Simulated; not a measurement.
# Ca4Si4Mg4, PBE: a self-consistent calculation at fixed positions

Program: an electronic-structure code (development build), plane waves with its own PAW datasets. The cell is strained, with displaced atoms. It was generated, and needn't be a real material.

## Input

Lengths are in Å, energies in eV and positions fractional. Keys for the starting density, mixing and convergence are left out.

```yaml
crystal:
  lattice:
    - [7.421136, -0.003072, 0.003674]
    - [-0.001819, 4.394707, 0.000315]
    - [0.004086, 0.000591, 8.245434]
  atoms:
    - { symbol: Ca, position: [0.015899, 0.243322, 0.682512] }
    - { symbol: Ca, position: [0.47694, 0.751138, 0.171116] }
    - { symbol: Ca, position: [0.513987, 0.25121, 0.823841] }
    - { symbol: Ca, position: [0.968327, 0.750097, 0.316662] }
    - { symbol: Si, position: [0.270294, 0.243624, 0.385005] }
    - { symbol: Si, position: [0.237868, 0.758832, 0.887193] }
    - { symbol: Si, position: [0.779149, 0.248665, 0.117517] }
    - { symbol: Si, position: [0.73256, 0.75347, 0.612373] }
    - { symbol: Mg, position: [0.140191, 0.240372, 0.067727] }
    - { symbol: Mg, position: [0.365361, 0.761851, 0.564928] }
    - { symbol: Mg, position: [0.64034, 0.249248, 0.437469] }
    - { symbol: Mg, position: [0.850467, 0.745416, 0.934171] }
kpoints:
  mp_grid: { grid: [3, 4, 3], shift: [0.5, 0.5, 0.5] }
magnetization:
  spin_polarized: false
scf:
  occupations: { method: fermi_dirac }
  lower_state_search: "off"
hamiltonian:
  pseudopotentials: { kind: paw }
  xc: pbe
basis:
  ecutwfc: 420
```

## Result

- Free energy: -17511.1736 eV per cell, -1459.2645 eV per atom (its zero depends on the PAW datasets)
- Energy extrapolated to zero smearing: -17511.1585 eV per cell
- Valence electrons: 96
- k-points at the start of the run: 18
- Spin: not polarised

Electrons near each atom are the smooth valence density's integral over a sphere (radii in Å: Ca 1.40, Si 1.40, Mg 1.40). The spheres may overlap, only waves up to 11 Å⁻¹ are summed, and the values aren't ionic charges.

| Atom | Electrons |
|---|---|
| Ca 1 | 8.45 |
| Ca 2 | 8.47 |
| Ca 3 | 8.47 |
| Ca 4 | 8.47 |
| Si 5 | 3.24 |
| Si 6 | 3.26 |
| Si 7 | 3.28 |
| Si 8 | 3.28 |
| Mg 9 | 9.03 |
| Mg 10 | 9.01 |
| Mg 11 | 9.02 |
| Mg 12 | 9.01 |

Long-wave Fourier components of the smooth valence density, as the integral over the cell of the density times exp(-iG·r), in electrons:

| h k l | d, Å | Re | Im |
|---|---|---|---|
| 0 0 1 | 8.245 | 0.75 | 0.01 |
| 1 0 0 | 7.421 | -0.69 | 0.85 |
| 1 0 1 | 5.519 | 7.54 | -1.23 |
| 1 0 -1 | 5.513 | 7.31 | 0.07 |
| 0 1 0 | 4.395 | 1.54 | 0.00 |
| 0 0 2 | 4.123 | 5.82 | -0.61 |
| 0 1 1 | 3.878 | 5.99 | 0.48 |
| 0 1 -1 | 3.878 | -6.92 | 0.21 |
| 1 -1 0 | 3.783 | 0.94 | -0.35 |
| 1 1 0 | 3.780 | -0.85 | -1.90 |
| 2 0 0 | 3.711 | 11.8 | 2.31 |
| 1 0 2 | 3.605 | -14.7 | 0.00 |
| 1 0 -2 | 3.602 | 11.2 | 0.48 |
| 1 -1 1 | 3.439 | 15.4 | 0.05 |

This state isn't known to be the ground state.
